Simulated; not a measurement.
# Ni6MnO8, PBE: a self-consistent calculation at fixed positions

Program: an electronic-structure code (development build), plane waves with its own PAW datasets. The cell is strained, with displaced atoms. It was generated, and needn't be a real material.

## Input

Lengths are in Å, energies in eV and positions fractional. Keys for the starting density, mixing and convergence are left out.

```yaml
crystal:
  lattice:
    - [-0.002177, 4.046609, 3.98313]
    - [4.136318, -0.024529, 4.005483]
    - [4.131207, 4.06385, -0.019418]
  atoms:
    - { symbol: Ni, position: [0.498649, 0.98335, 0.019798] }
    - { symbol: Ni, position: [0.493181, 0.028958, 0.505253] }
    - { symbol: Ni, position: [0.930964, 0.5025, 0.501301] }
    - { symbol: Ni, position: [0.007026, 0.483837, 0.052238] }
    - { symbol: Ni, position: [0.48477, 0.468256, 0.068419] }
    - { symbol: Ni, position: [0.971768, 0.033739, 0.519254] }
    - { symbol: Mn, position: [0.008043, 0.972961, 0.998704] }
    - { symbol: O, position: [0.251359, 0.259318, 0.256902] }
    - { symbol: O, position: [0.759745, 0.7432, 0.721084] }
    - { symbol: O, position: [0.757768, 0.225322, 0.222537] }
    - { symbol: O, position: [0.274676, 0.816784, 0.159915] }
    - { symbol: O, position: [0.253187, 0.772538, 0.768405] }
    - { symbol: O, position: [0.805391, 0.181968, 0.751061] }
    - { symbol: O, position: [0.219592, 0.233468, 0.804605] }
    - { symbol: O, position: [0.832292, 0.761248, 0.159424] }
kpoints:
  mp_grid: { grid: [4, 4, 4], shift: [0.0, 0.5, 0.0] }
magnetization:
  spin_polarized: false
scf:
  occupations: { method: fermi_dirac }
  lower_state_search: "off"
hamiltonian:
  pseudopotentials: { kind: paw }
  xc: pbe
basis:
  ecutwfc: 420
```

## Result

- Free energy: -43461.1560 eV per cell, -2897.4104 eV per atom (its zero depends on the PAW datasets)
- Energy extrapolated to zero smearing: -43460.9136 eV per cell
- Valence electrons: 171
- k-points at the start of the run: 32
- Spin: not polarised

Electrons near each atom are the smooth valence density's integral over a sphere (radii in Å: Ni 1.38, Mn 1.40, O 0.95). The spheres may overlap, only waves up to 11 Å⁻¹ are summed, and the values aren't ionic charges.

| Atom | Electrons |
|---|---|
| Ni 1 | 18.86 |
| Ni 2 | 18.19 |
| Ni 3 | 18.17 |
| Ni 4 | 18.85 |
| Ni 5 | 18.59 |
| Ni 6 | 18.82 |
| Mn 7 | 17.73 |
| O 8 | 5.83 |
| O 9 | 5.64 |
| O 10 | 5.78 |
| O 11 | 5.91 |
| O 12 | 5.72 |
| O 13 | 5.96 |
| O 14 | 5.66 |
| O 15 | 6.10 |

Long-wave Fourier components of the smooth valence density, as its integral over the cell times exp(-iG·r), in electrons:

| h k l | d, Å | Re | Im |
|---|---|---|---|
| 0 1 0 | 4.717 | 18.3 | -6.83 |
| 0 0 1 | 4.710 | 18.0 | -9.48 |
| 1 0 0 | 4.682 | 15.9 | 4.80 |
| 1 1 1 | 4.679 | 15.3 | 9.81 |
| 0 1 1 | 4.135 | -17.3 | 19.7 |
| 1 0 1 | 4.067 | -16.4 | -7.47 |
| 1 1 0 | 4.004 | -17.3 | -2.19 |
| 1 -1 0 | 2.902 | -15.0 | -3.52 |
| 1 1 2 | 2.897 | -15.2 | -4.01 |
| 1 2 1 | 2.877 | -16.2 | -5.79 |
| 1 0 -1 | 2.875 | -11.7 | -16.9 |
| 0 1 -1 | 2.868 | -9.36 | -3.99 |
| 2 1 1 | 2.839 | -19.6 | 19.7 |
| 0 2 1 | 2.486 | 11.2 | 14.6 |

This state isn't known to be the ground state.
